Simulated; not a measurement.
# IrO3Sr, r2SCAN +U: a self-consistent calculation at fixed positions

Program: an electronic-structure code (development build), plane waves with its own PAW datasets. The cell is a known structure type with other elements put in, at an estimated volume. It was generated, and needn't be a real material.

## Input

Lengths are in Å, energies in eV and positions fractional. Keys for the starting density, mixing and convergence are left out.

```yaml
crystal:
  lattice:
    - [3.97299432, 0.0, 0.0]
    - [0.0, 3.97299432, 0.0]
    - [0.0, 0.0, 3.97299432]
  symmetry: { detect: false, time_reversal: true }
  atoms:
    - { symbol: Ir, position: [0.0, 0.0, 0.0], spin: 5.0 }
    - { symbol: O, position: [0.5, 0.0, 0.0] }
    - { symbol: O, position: [0.0, 0.5, 0.0] }
    - { symbol: O, position: [0.0, 0.0, 0.5] }
    - { symbol: Sr, position: [0.5, 0.5, 0.5] }
kpoints:
  mp_grid: { grid: [5, 5, 5], shift: [0.5, 0.5, 0.5] }
magnetization:
  spin_polarized: true
scf:
  occupations: { method: gaussian, width: 0.0198 }
  lower_state_search: "off"
hamiltonian:
  pseudopotentials: { kind: paw }
  xc: r2scan
  hubbard:
    projectors: all-electron-ortho-atomic
    sites: [{ l: d, u_eff: 1.36, site: 0 }]
basis:
  ecutwfc: 500
```

## Result

- Free energy: -17209.3534 eV per cell, -3441.8707 eV per atom (its zero depends on the PAW datasets)
- Energy extrapolated to zero smearing: -17209.3527 eV per cell
- Valence electrons: 45
- k-points at the start of the run: 63
- Spin: collinear
- Total spin moment of the cell: about 1.0 μB

Electrons near each atom are the smooth valence density's integral over a sphere (radii in Å: Ir 1.40, O 0.95, Sr 1.40). The spheres may overlap, only waves up to 11 Å⁻¹ are summed, and the values aren't ionic charges. The spin moments are the program's own, from other spheres that don't overlap.

| Atom | Electrons | Spin moment, μB |
|---|---|---|
| Ir 1 | 16.52 | 0.43 |
| O 2 | 5.77 | 0.12 |
| O 3 | 5.77 | 0.12 |
| O 4 | 5.77 | 0.12 |
| Sr 5 | 8.00 | 0.00 |

Eigenvalues of the Hubbard occupation matrices (spin up; spin down):

- Ir 1 5d: 0.40 0.40 0.99 0.99 0.99; 0.40 0.40 0.81 0.83 0.83

Long-wave Fourier components of the smooth valence density, as its integral over the cell times exp(-iG·r), in electrons:

| h k l | d, Å | Re | Im |
|---|---|---|---|
| 0 0 1 | 3.973 | 11.1 | 0.00 |
| 0 1 0 | 3.973 | 11.1 | 0.00 |
| 1 0 0 | 3.973 | 11.1 | 0.00 |
| 0 1 1 | 2.809 | 9.07 | 0.00 |
| 0 1 -1 | 2.809 | 9.07 | 0.00 |
| 1 0 1 | 2.809 | 9.07 | 0.00 |
| 1 0 -1 | 2.809 | 9.07 | 0.00 |
| 1 1 0 | 2.809 | 9.07 | 0.00 |
| 1 -1 0 | 2.809 | 9.07 | 0.00 |
| 1 1 1 | 2.294 | -6.70 | 0.00 |
| 1 1 -1 | 2.294 | -6.70 | 0.00 |
| 1 -1 1 | 2.294 | -6.70 | 0.00 |
| 1 -1 -1 | 2.294 | -6.70 | 0.00 |
| 0 0 2 | 1.986 | 16.8 | 0.00 |

This state isn't known to be the ground state.
